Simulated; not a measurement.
# Pb2N4Ge2, PBEsol: a self-consistent calculation at fixed positions

Program: an electronic-structure code (development build), plane waves with its own PAW datasets. The cell is a known structure type with other elements put in, at an estimated volume. It was generated, and needn't be a real material.

## Input

Lengths are in Å, energies in eV and positions fractional. Keys for the starting density, mixing and convergence are left out.

```yaml
crystal:
  lattice:
    - [1.991023, 3.448552, 0.0]
    - [-1.991023, 3.448552, 0.0]
    - [0.0, 0.0, 11.451686]
  atoms:
    - { symbol: Pb, position: [0.0, 0.0, 0.5] }
    - { symbol: Pb, position: [0.0, 0.0, 0.0] }
    - { symbol: "N", position: [0.6667, 0.6666, 0.3795] }
    - { symbol: "N", position: [0.3334, 0.3333, 0.8795] }
    - { symbol: "N", position: [0.6667, 0.6666, 0.1205] }
    - { symbol: "N", position: [0.3333, 0.3333, 0.6205] }
    - { symbol: Ge, position: [0.6667, 0.6666, 0.25] }
    - { symbol: Ge, position: [0.3334, 0.3333, 0.75] }
kpoints:
  mp_grid: { grid: [5, 5, 2], shift: [0.0, 0.0, 0.0] }
magnetization:
  spin_polarized: false
scf:
  occupations: { method: fermi_dirac }
  lower_state_search: "off"
hamiltonian:
  pseudopotentials: { kind: paw }
  xc: pbesol
basis:
  ecutwfc: 420
```

## Result

- Free energy: -33519.5901 eV per cell, -4189.9488 eV per atom (its zero depends on the PAW datasets)
- Energy extrapolated to zero smearing: -33519.5845 eV per cell
- Valence electrons: 76
- k-points at the start of the run: 26
- Spin: not polarised

Electrons near each atom are the smooth valence density's integral over a sphere (radii in Å: Pb 1.40, N 1.02, Ge 1.40). The spheres may overlap, only waves up to 11 Å⁻¹ are summed, and the values aren't ionic charges.

| Atom | Electrons |
|---|---|
| Pb 1 | 11.82 |
| Pb 2 | 11.82 |
| N 3 | 5.18 |
| N 4 | 5.19 |
| N 5 | 5.19 |
| N 6 | 5.18 |
| Ge 7 | 15.54 |
| Ge 8 | 15.54 |

Long-wave Fourier components of the smooth valence density, as its integral over the cell times exp(-iG·r), in electrons:

| h k l | d, Å | Re | Im |
|---|---|---|---|
| 0 0 2 | 5.726 | -0.54 | 0.00 |
| 0 1 0 | 3.449 | -1.12 | -0.01 |
| 1 0 0 | 3.449 | -1.12 | 0.00 |
| 1 1 0 | 3.449 | -1.11 | 0.00 |
| 0 1 1 | 3.302 | 26.4 | 0.01 |
| 0 1 -1 | 3.302 | -26.4 | -0.01 |
| 1 0 1 | 3.302 | 26.4 | -0.01 |
| 1 0 -1 | 3.302 | -26.4 | 0.01 |
| 1 1 1 | 3.302 | -26.4 | 0.00 |
| 1 1 -1 | 3.302 | 26.4 | 0.00 |
| 0 1 2 | 2.954 | 23.8 | 0.00 |
| 0 1 -2 | 2.954 | 23.8 | 0.00 |
| 1 0 2 | 2.954 | 23.8 | 0.00 |
| 1 0 -2 | 2.954 | 23.8 | 0.00 |

This state isn't known to be the ground state.
